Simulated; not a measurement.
# MnSb, PBE +U: a self-consistent calculation at fixed positions

Program: an electronic-structure code (development build), plane waves with its own PAW datasets. The cell is a known structure type with other elements put in, at an estimated volume. It was generated, and needn't be a real material.

## Input

Lengths are in Å, energies in eV and positions fractional. Keys for the starting density, mixing and convergence are left out.

```yaml
crystal:
  lattice:
    - [0.0, 2.80462669, 2.80462669]
    - [2.80462669, 0.0, 2.80462669]
    - [2.80462669, 2.80462669, 0.0]
  atoms:
    - { symbol: Mn, position: [0.0, 0.0, 0.0], spin: 4.0 }
    - { symbol: Sb, position: [0.5, 0.5, 0.5] }
kpoints:
  mp_grid: { grid: [6, 6, 6], shift: [0.0, 0.0, 0.0] }
magnetization:
  spin_polarized: true
scf:
  occupations: { method: fermi_dirac }
hamiltonian:
  pseudopotentials: { kind: paw }
  xc: pbe
  hubbard:
    projectors: all-electron-ortho-atomic
    sites: [{ species: Mn, l: d, u_eff: 3.11 }]
basis:
  ecutwfc: 420
```

## Result

- Free energy: -10381.9140 eV per cell, -5190.9570 eV per atom (its zero depends on the PAW datasets)
- Energy extrapolated to zero smearing: -10381.9019 eV per cell
- Valence electrons: 30
- k-points at the start of the run: 16
- Spin: collinear
- Total spin moment of the cell: about 4.1 μB

Electrons near each atom are the smooth valence density's integral over a sphere (radii in Å: Mn 1.40, Sb 1.40). The spheres may overlap, only waves up to 11 Å⁻¹ are summed, and the values aren't ionic charges. The spin moments are the program's own, from other spheres that don't overlap.

| Atom | Electrons | Spin moment, μB |
|---|---|---|
| Mn 1 | 14.05 | 4.20 |
| Sb 2 | 13.23 | -0.20 |

Eigenvalues of the Hubbard occupation matrices (spin up; spin down):

- Mn 1 3d: 0.95 0.95 0.99 0.99 0.99; 0.04 0.04 0.04 0.22 0.22

Long-wave Fourier components of the smooth valence density, as its integral over the cell times exp(-iG·r), in electrons:

| h k l | d, Å | Re | Im |
|---|---|---|---|
| 0 1 0 | 3.239 | 1.31 | 0.00 |
| 1 0 0 | 3.239 | 1.31 | 0.00 |
| 1 1 1 | 3.239 | 1.31 | 0.00 |
| 0 0 1 | 3.239 | 1.31 | 0.00 |
| 0 1 1 | 2.805 | 18.2 | 0.00 |
| 1 0 1 | 2.805 | 18.2 | 0.00 |
| 1 1 0 | 2.805 | 18.2 | 0.00 |
| 1 2 1 | 1.983 | 13.2 | 0.00 |
| 2 1 1 | 1.983 | 13.2 | 0.00 |
| 0 1 -1 | 1.983 | 13.2 | 0.00 |
| 1 0 -1 | 1.983 | 13.2 | 0.00 |
| 1 1 2 | 1.983 | 13.2 | 0.00 |
| 1 -1 0 | 1.983 | 13.2 | 0.00 |
| 0 1 2 | 1.691 | 1.58 | 0.00 |

This state isn't known to be the ground state.
